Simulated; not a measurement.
# PbFeO3, r2SCAN0: a self-consistent calculation at fixed positions

Program: an electronic-structure code (development build), plane waves with its own PAW datasets. The cell is a known structure type with other elements put in, at an estimated volume. It was generated, and needn't be a real material.

## Input

Lengths are in Å, energies in eV and positions fractional. Keys for the starting density, mixing and convergence are left out.

```yaml
crystal:
  lattice:
    - [3.85851208, 0.0, 0.0]
    - [0.0, 3.85851208, 0.0]
    - [0.0, 0.0, 4.13192583]
  atoms:
    - { symbol: Pb, position: [0.0, 0.0, 0.0] }
    - { symbol: Fe, position: [0.5, 0.5, 0.54], spin: 4.0 }
    - { symbol: O, position: [0.5, 0.5, 0.118] }
    - { symbol: O, position: [0.5, 0.0, 0.621] }
    - { symbol: O, position: [0.0, 0.5, 0.621] }
kpoints:
  mp_grid: { grid: [3, 3, 3], shift: [0, 0, 0] }
magnetization:
  spin_polarized: true
scf:
  occupations: { method: fermi_dirac }
hamiltonian:
  pseudopotentials: { kind: paw }
  xc: r2scan0
basis:
  ecutwfc: 500
```

## Result

The hybrid ran on the mesh above. Its free energy and density were then corrected to a 5×5×4 mesh, by adding the change that an r2SCAN run showed between the two meshes.

- Free energy: -18104.7962 eV per cell, -3620.9592 eV per atom (its zero depends on the PAW datasets)
- Valence electrons: 48
- k-points at the start of the run: 6
- Spin: collinear
- Total spin moment of the cell: about 4.2 μB

Electrons near each atom are the smooth valence density's integral over a sphere (radii in Å: Pb 1.40, Fe 1.40, O 0.95). The spheres may overlap, only waves up to 11 Å⁻¹ are summed, and the values aren't ionic charges. The spin moments are the program's own, from other spheres that don't overlap.

| Atom | Electrons | Spin moment, μB |
|---|---|---|
| Pb 1 | 11.80 | 0.01 |
| Fe 2 | 16.32 | 3.46 |
| O 3 | 5.70 | 0.08 |
| O 4 | 5.71 | -0.02 |
| O 5 | 5.71 | -0.02 |

Long-wave Fourier components of the smooth valence density, as the integral over the cell of the density times exp(-iG·r), in electrons:

| h k l | d, Å | Re | Im |
|---|---|---|---|
| 0 0 1 | 4.132 | -6.48 | 6.74 |
| 0 1 0 | 3.858 | -8.32 | 0.00 |
| 1 0 0 | 3.858 | -8.32 | 0.00 |
| 0 1 1 | 2.820 | 14.2 | 0.25 |
| 0 1 -1 | 2.820 | 14.2 | -0.25 |
| 1 0 1 | 2.820 | 14.2 | 0.25 |
| 1 0 -1 | 2.820 | 14.2 | -0.25 |
| 1 1 0 | 2.728 | 13.0 | 0.00 |
| 1 -1 0 | 2.728 | 13.0 | 0.00 |
| 1 1 1 | 2.277 | 4.15 | -5.10 |
| 1 1 -1 | 2.277 | 4.15 | 5.10 |
| 1 -1 1 | 2.277 | 4.15 | -5.10 |
| 1 -1 -1 | 2.277 | 4.15 | 5.10 |
| 0 0 2 | 2.066 | 12.6 | -13.6 |

This state isn't known to be the ground state. The atoms' spin moments are those before the correction to the finer mesh. A hybrid can settle in a wrong state on a partly filled d or f shell, so these values are doubtful.
